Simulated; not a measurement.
# Ti2Fe4O8, r2SCAN: a self-consistent calculation at fixed positions

Program: an electronic-structure code (development build), plane waves with its own PAW datasets. The cell is a known structure type with other elements put in, at an estimated volume. It was generated, and needn't be a real material.

## Input

Lengths are in Å, energies in eV and positions fractional. Keys for the starting density, mixing and convergence are left out.

```yaml
crystal:
  lattice:
    - [0.0, 4.1740409, 4.1740409]
    - [4.1740409, 0.0, 4.1740409]
    - [4.1740409, 4.1740409, 0.0]
  atoms:
    - { symbol: Ti, position: [0.125, 0.125, 0.125] }
    - { symbol: Ti, position: [0.875, 0.875, 0.875] }
    - { symbol: Fe, position: [0.5, 0.5, 0.5] }
    - { symbol: Fe, position: [0.0, 0.5, 0.5] }
    - { symbol: Fe, position: [0.5, 0.5, 0.0] }
    - { symbol: Fe, position: [0.5, 0.0, 0.5] }
    - { symbol: O, position: [0.2662, 0.2662, 0.2662] }
    - { symbol: O, position: [0.2986, 0.7338, 0.7338] }
    - { symbol: O, position: [0.2662, 0.2662, 0.7014] }
    - { symbol: O, position: [0.7338, 0.2986, 0.7338] }
    - { symbol: O, position: [0.7014, 0.2662, 0.2662] }
    - { symbol: O, position: [0.7338, 0.7338, 0.7338] }
    - { symbol: O, position: [0.2662, 0.7014, 0.2662] }
    - { symbol: O, position: [0.7338, 0.7338, 0.2986] }
kpoints:
  mp_grid: { grid: [4, 4, 4], shift: [0.0, 0.0, 0.0] }
magnetization:
  spin_polarized: false
scf:
  occupations: { method: cold, width: 0.0752 }
  lower_state_search: "off"
hamiltonian:
  pseudopotentials: { kind: paw }
  xc: r2scan
basis:
  ecutwfc: 500
```

## Result

- Free energy: -27504.0603 eV per cell, -1964.5757 eV per atom (its zero depends on the PAW datasets)
- Energy extrapolated to zero smearing: -27504.0603 eV per cell
- Valence electrons: 136
- k-points at the start of the run: 8
- Spin: not polarised

Electrons near each atom are the smooth valence density's integral over a sphere (radii in Å: Ti 1.40, Fe 1.40, O 0.95). The spheres may overlap, only waves up to 11 Å⁻¹ are summed, and the values aren't ionic charges.

| Atom | Electrons |
|---|---|
| Ti 1 | 10.98 |
| Ti 2 | 10.98 |
| Fe 3 | 16.61 |
| Fe 4 | 16.61 |
| Fe 5 | 16.61 |
| Fe 6 | 16.61 |
| O 7 | 5.77 |
| O 8 | 5.77 |
| O 9 | 5.77 |
| O 10 | 5.77 |
| O 11 | 5.77 |
| O 12 | 5.77 |
| O 13 | 5.77 |
| O 14 | 5.77 |

Long-wave Fourier components of the smooth valence density, as its integral over the cell times exp(-iG·r), in electrons:

| h k l | d, Å | Re | Im |
|---|---|---|---|
| 0 0 1 | 4.820 | -20.8 | 0.00 |
| 0 1 0 | 4.820 | -20.8 | 0.00 |
| 1 0 0 | 4.820 | -20.8 | 0.00 |
| 1 1 1 | 4.820 | 20.8 | 0.00 |
| 0 1 -1 | 2.951 | 15.5 | 0.00 |
| 1 0 -1 | 2.951 | 15.5 | 0.00 |
| 1 1 2 | 2.951 | -15.5 | 0.00 |
| 1 2 1 | 2.951 | -15.5 | 0.00 |
| 1 -1 0 | 2.951 | 15.5 | 0.00 |
| 2 1 1 | 2.951 | -15.5 | 0.00 |
| 0 1 2 | 2.517 | -27.7 | 0.00 |
| 0 2 1 | 2.517 | -27.7 | 0.00 |
| 1 0 2 | 2.517 | -27.7 | 0.00 |
| 1 1 -1 | 2.517 | 27.7 | 0.00 |

This state isn't known to be the ground state.
